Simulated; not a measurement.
# Sn2P2Zn6H2, r2SCAN: a self-consistent calculation at fixed positions

Program: an electronic-structure code (development build), plane waves with its own PAW datasets. The cell is a known structure type with other elements put in, then strained and with its atoms displaced. It was generated, and needn't be a real material.

## Input

Lengths are in Å, energies in eV and positions fractional. Keys for the starting density, mixing and convergence are left out.

```yaml
crystal:
  lattice:
    - [4.988134, 0.160092, 4.099946]
    - [3.796052, -6.656125, -0.265369]
    - [2.775581, -0.061744, -4.338035]
  atoms:
    - { symbol: Sn, position: [0.759895, 0.261267, 0.837386] }
    - { symbol: Sn, position: [0.035204, 0.720689, 0.598835] }
    - { symbol: P, position: [0.353087, 0.280352, 0.261347] }
    - { symbol: P, position: [0.656028, 0.721898, 0.026139] }
    - { symbol: Zn, position: [0.612374, 0.160079, 0.175348] }
    - { symbol: Zn, position: [0.745554, 0.845564, 0.828824] }
    - { symbol: Zn, position: [0.140477, 0.430667, 0.990963] }
    - { symbol: Zn, position: [0.570083, 0.564596, 0.90597] }
    - { symbol: Zn, position: [0.407033, 0.396888, 0.473857] }
    - { symbol: Zn, position: [0.799159, 0.607265, 0.367525] }
    - { symbol: H, position: [0.282688, 0.137776, 0.378833] }
    - { symbol: H, position: [0.417413, 0.849942, 0.011969] }
kpoints:
  mp_grid: { grid: [3, 3, 4], shift: [0.0, 0.5, 0.5] }
magnetization:
  spin_polarized: false
scf:
  occupations: { method: fermi_dirac, width: 0.0113 }
  lower_state_search: "off"
hamiltonian:
  pseudopotentials: { kind: paw }
  xc: r2scan
basis:
  ecutwfc: 500
```

## Result

- Free energy: -33546.4936 eV per cell, -2795.5411 eV per atom (its zero depends on the PAW datasets)
- Energy extrapolated to zero smearing: -33546.4928 eV per cell
- Valence electrons: 112
- k-points at the start of the run: 18
- Spin: not polarised

Electrons near each atom are the smooth valence density's integral over a sphere (radii in Å: Sn 1.40, P 1.39, Zn 1.40, H 0.66). The spheres may overlap, only waves up to 11 Å⁻¹ are summed, and the values aren't ionic charges.

| Atom | Electrons |
|---|---|
| Sn 1 | 12.72 |
| Sn 2 | 12.62 |
| P 3 | 8.72 |
| P 4 | 10.51 |
| Zn 5 | 12.21 |
| Zn 6 | 12.52 |
| Zn 7 | 12.35 |
| Zn 8 | 12.16 |
| Zn 9 | 12.13 |
| Zn 10 | 12.19 |
| H 11 | 0.80 |
| H 12 | 0.67 |

Long-wave Fourier components of the smooth valence density, as its integral over the cell times exp(-iG·r), in electrons:

| h k l | d, Å | Re | Im |
|---|---|---|---|
| 0 1 0 | 6.699 | -28.7 | -0.43 |
| 1 0 0 | 5.886 | -9.99 | 26.4 |
| 1 1 0 | 5.679 | -9.21 | 26.2 |
| 0 1 1 | 4.806 | -11.1 | -8.91 |
| 0 0 1 | 4.749 | 11.3 | 8.23 |
| 1 0 -1 | 4.248 | 0.25 | 2.95 |
| 1 1 1 | 3.785 | 1.05 | -0.27 |
| 1 -1 0 | 3.745 | 9.51 | -7.41 |
| 1 -1 -1 | 3.663 | 3.15 | 23.2 |
| 1 2 0 | 3.587 | 11.2 | -11.9 |
| 1 1 -1 | 3.516 | -2.83 | -21.5 |
| 0 2 1 | 3.394 | -11.3 | -4.63 |
| 0 2 0 | 3.349 | -13.1 | -1.50 |
| 0 1 -1 | 3.334 | 13.4 | -7.63 |

This state isn't known to be the ground state.
